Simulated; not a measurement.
# Mg8S8, r2SCAN: a self-consistent calculation at fixed positions

Program: an electronic-structure code (development build), plane waves with its own PAW datasets. The cell is a slab in vacuum. It was generated, and needn't be a real material.

## Input

Lengths are in Å, energies in eV and positions fractional. Keys for the starting density, mixing and convergence are left out.

```yaml
crystal:
  lattice:
    - [27.94096292, 0.0, 0.0]
    - [-0.084011, 3.567177, 0.0]
    - [0.0, 0.0, 21.765707]
  atoms:
    - { symbol: Mg, position: [0.33199164, 0.948256, 0.114806] }
    - { symbol: Mg, position: [0.375381, 0.886628, 0.251825] }
    - { symbol: Mg, position: [0.38386744, 0.023709, 0.426253] }
    - { symbol: Mg, position: [0.424002, 0.807776, 0.578016] }
    - { symbol: Mg, position: [0.60416878, 0.975495, 0.05819] }
    - { symbol: Mg, position: [0.61929879, 0.948891, 0.202096] }
    - { symbol: Mg, position: [0.64928713, 0.900325, 0.388358] }
    - { symbol: Mg, position: [0.67804889, 0.852678, 0.529648] }
    - { symbol: S, position: [0.30429721, 0.480881, 0.038239] }
    - { symbol: S, position: [0.33145724, 0.395633, 0.193168] }
    - { symbol: S, position: [0.36556228, 0.398067, 0.356152] }
    - { symbol: S, position: [0.39412605, 0.382413, 0.51273] }
    - { symbol: S, position: [0.63609229, 0.553848, 0.121389] }
    - { symbol: S, position: [0.6501922, 0.47408, 0.30386] }
    - { symbol: S, position: [0.68208817, 0.381308, 0.443006] }
    - { symbol: S, position: [0.69570279, 0.314539, 0.607246] }
kpoints:
  mp_grid: { grid: [1, 5, 1], shift: [0.0, 0.0, 0.5] }
magnetization:
  spin_polarized: false
scf:
  occupations: { method: methfessel_paxton, width: 0.0466 }
  lower_state_search: "off"
hamiltonian:
  pseudopotentials: { kind: paw }
  xc: r2scan
efield:
  axis: 1
  dipole_correction: true
  amplitude: 0.038
basis:
  ecutwfc: 500
```

## Result

- Free energy: -22664.9619 eV per cell, -1416.5601 eV per atom (its zero depends on the PAW datasets)
- Energy extrapolated to zero smearing: -22664.9566 eV per cell
- Valence electrons: 128
- k-points at the start of the run: 3
- Spin: not polarised

Electrons near each atom are the smooth valence density's integral over a sphere (radii in Å: Mg 1.40, S 1.32). The spheres may overlap, only waves up to 11 Å⁻¹ are summed, and the values aren't ionic charges.

| Atom | Electrons |
|---|---|
| Mg 1 | 8.98 |
| Mg 2 | 8.72 |
| Mg 3 | 9.24 |
| Mg 4 | 8.87 |
| Mg 5 | 8.90 |
| Mg 6 | 8.75 |
| Mg 7 | 9.15 |
| Mg 8 | 8.90 |
| S 9 | 5.07 |
| S 10 | 5.41 |
| S 11 | 5.40 |
| S 12 | 5.46 |
| S 13 | 5.45 |
| S 14 | 5.24 |
| S 15 | 5.46 |
| S 16 | 5.09 |

Long-wave Fourier components of the smooth valence density, as its integral over the cell times exp(-iG·r), in electrons:

| h k l | d, Å | Re | Im |
|---|---|---|---|
| 1 0 0 | 27.933 | -78.6 | 4.32 |
| 0 0 1 | 21.766 | -24.9 | -52.8 |
| 1 0 1 | 17.169 | 11.4 | 20.7 |
| 1 0 -1 | 17.169 | 21.0 | -45.7 |
| 2 0 0 | 13.967 | -22.3 | 0.38 |
| 2 0 1 | 11.755 | 1.59 | 4.39 |
| 2 0 -1 | 11.755 | 1.91 | -15.6 |
| 0 0 2 | 10.883 | 18.8 | -20.8 |
| 1 0 2 | 10.140 | -12.6 | 17.7 |
| 1 0 -2 | 10.140 | -8.06 | -6.68 |
| 3 0 0 | 9.311 | 85.4 | -11.3 |
| 2 0 2 | 8.585 | -5.38 | 1.00 |
| 2 0 -2 | 8.585 | -2.78 | -5.15 |
| 3 0 1 | 8.561 | -2.63 | -3.18 |

This state isn't known to be the ground state.
